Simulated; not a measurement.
# I2F6Co, PBE: a self-consistent calculation at fixed positions

Program: an electronic-structure code (development build), plane waves with its own PAW datasets. The cell is a known structure type with other elements put in, at an estimated volume. It was generated, and needn't be a real material.

## Input

Lengths are in Å, energies in eV and positions fractional. Keys for the starting density, mixing and convergence are left out.

```yaml
crystal:
  lattice:
    - [0.0, 4.519956, 4.519956]
    - [4.519956, 0.0, 4.519956]
    - [4.519956, 4.519956, 0.0]
  atoms:
    - { symbol: I, position: [0.25, 0.25, 0.25] }
    - { symbol: I, position: [0.75, 0.75, 0.75] }
    - { symbol: F, position: [0.805, 0.195, 0.195] }
    - { symbol: F, position: [0.195, 0.805, 0.195] }
    - { symbol: F, position: [0.195, 0.805, 0.805] }
    - { symbol: F, position: [0.805, 0.195, 0.805] }
    - { symbol: F, position: [0.195, 0.195, 0.805] }
    - { symbol: F, position: [0.805, 0.805, 0.195] }
    - { symbol: Co, position: [0.0, 0.0, 0.0] }
kpoints:
  mp_grid: { grid: [4, 4, 4], shift: [0.0, 0.0, 0.0] }
magnetization:
  spin_polarized: false
scf:
  occupations: { method: gaussian, width: 0.0164 }
  lower_state_search: "off"
hamiltonian:
  pseudopotentials: { kind: paw }
  xc: pbe
basis:
  ecutwfc: 420
```

## Result

- Free energy: -24993.7688 eV per cell, -2777.0854 eV per atom (its zero depends on the PAW datasets)
- Energy extrapolated to zero smearing: -24993.7670 eV per cell
- Valence electrons: 93
- k-points at the start of the run: 8
- Spin: not polarised

Electrons near each atom are the smooth valence density's integral over a sphere (radii in Å: I 1.40, F 0.96, Co 1.39). The spheres may overlap, only waves up to 11 Å⁻¹ are summed, and the values aren't ionic charges.

| Atom | Electrons |
|---|---|
| I 1 | 14.68 |
| I 2 | 14.68 |
| F 3 | 6.64 |
| F 4 | 6.64 |
| F 5 | 6.64 |
| F 6 | 6.64 |
| F 7 | 6.64 |
| F 8 | 6.64 |
| Co 9 | 19.31 |

Long-wave Fourier components of the smooth valence density, as its integral over the cell times exp(-iG·r), in electrons:

| h k l | d, Å | Re | Im |
|---|---|---|---|
| 0 0 1 | 5.219 | 28.0 | 0.00 |
| 0 1 0 | 5.219 | 28.0 | 0.00 |
| 1 0 0 | 5.219 | 28.0 | 0.00 |
| 1 1 1 | 5.219 | 28.0 | 0.00 |
| 0 1 1 | 4.520 | 3.85 | 0.00 |
| 1 0 1 | 4.520 | 3.85 | 0.00 |
| 1 1 0 | 4.520 | 3.85 | 0.00 |
| 0 1 -1 | 3.196 | 27.6 | 0.00 |
| 1 0 -1 | 3.196 | 27.6 | 0.00 |
| 1 1 2 | 3.196 | 27.6 | 0.00 |
| 1 -1 0 | 3.196 | 27.6 | 0.00 |
| 1 2 1 | 3.196 | 27.6 | 0.00 |
| 2 1 1 | 3.196 | 27.6 | 0.00 |
| 0 1 2 | 2.726 | 9.75 | 0.00 |

This state isn't known to be the ground state.
